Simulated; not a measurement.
# Ta2Bi4S7, r2SCAN: a self-consistent calculation at fixed positions

Program: an electronic-structure code (development build), plane waves with its own PAW datasets. The cell is a crystal's, with a point defect. It was generated, and needn't be a real material.

## Input

Lengths are in Å, energies in eV and positions fractional. Keys for the starting density, mixing and convergence are left out.

```yaml
crystal:
  lattice:
    - [-0.021389, 3.916418, -0.008371]
    - [6.796737, -1.995534, 0.034479]
    - [-0.502971, 1.986031, -11.757436]
  atoms:
    - { symbol: Ta, position: [0.995613, 0.994067, 0.999739] }
    - { symbol: Ta, position: [0.99684, 0.506442, 0.501175] }
    - { symbol: Bi, position: [0.222819, 0.082928, 0.630314] }
    - { symbol: Bi, position: [0.774736, 0.914287, 0.364391] }
    - { symbol: Bi, position: [0.349136, 0.563798, 0.860797] }
    - { symbol: Bi, position: [0.653412, 0.441815, 0.133496] }
    - { symbol: S, position: [0.681711, 0.307695, 0.936934] }
    - { symbol: S, position: [0.323072, 0.694816, 0.067112] }
    - { symbol: S, position: [9.8e-05, 0.825021, 0.829493] }
    - { symbol: S, position: [0.00117, 0.175492, 0.170728] }
    - { symbol: S, position: [0.364949, 0.181142, 0.431021] }
    - { symbol: S, position: [0.849068, 0.36346, 0.673251] }
    - { symbol: S, position: [0.15519, 0.64254, 0.326377] }
kpoints:
  mp_grid: { grid: [5, 3, 2], shift: [0.5, 0.5, 0.5] }
magnetization:
  spin_polarized: false
scf:
  occupations: { method: fermi_dirac }
  lower_state_search: "off"
hamiltonian:
  pseudopotentials: { kind: paw }
  xc: r2scan
basis:
  ecutwfc: 500
```

## Result

- Free energy: -75871.6959 eV per cell, -5836.2843 eV per atom (its zero depends on the PAW datasets)
- Energy extrapolated to zero smearing: -75871.5088 eV per cell
- Valence electrons: 128
- k-points at the start of the run: 15
- Spin: not polarised

Electrons near each atom are the smooth valence density's integral over a sphere (radii in Å: Ta 1.40, Bi 1.40, S 1.32). The spheres may overlap, only waves up to 11 Å⁻¹ are summed, and the values aren't ionic charges.

| Atom | Electrons |
|---|---|
| Ta 1 | 11.12 |
| Ta 2 | 11.03 |
| Bi 3 | 12.76 |
| Bi 4 | 12.72 |
| Bi 5 | 12.76 |
| Bi 6 | 12.81 |
| S 7 | 5.41 |
| S 8 | 5.39 |
| S 9 | 5.56 |
| S 10 | 5.51 |
| S 11 | 5.39 |
| S 12 | 5.49 |
| S 13 | 5.52 |

Long-wave Fourier components of the smooth valence density, as its integral over the cell times exp(-iG·r), in electrons:

| h k l | d, Å | Re | Im |
|---|---|---|---|
| 0 0 1 | 11.751 | 4.92 | -2.40 |
| 0 1 0 | 6.779 | -4.90 | -2.94 |
| 0 1 -1 | 5.993 | -11.0 | 5.31 |
| 0 0 2 | 5.875 | 14.1 | 3.10 |
| 0 1 1 | 5.758 | -4.88 | 2.65 |
| 0 1 -2 | 4.545 | 23.2 | -4.27 |
| 0 1 2 | 4.341 | -20.2 | -0.86 |
| 0 0 3 | 3.917 | 0.79 | -3.36 |
| 1 -1 1 | 3.735 | 13.4 | 2.40 |
| 1 -1 0 | 3.716 | 9.28 | -3.70 |
| 1 0 0 | 3.710 | 13.9 | -2.10 |
| 1 0 1 | 3.700 | 8.50 | 4.00 |
| 0 1 -3 | 3.462 | 28.9 | 0.49 |
| 1 -1 2 | 3.422 | -22.6 | -2.53 |

This state isn't known to be the ground state.
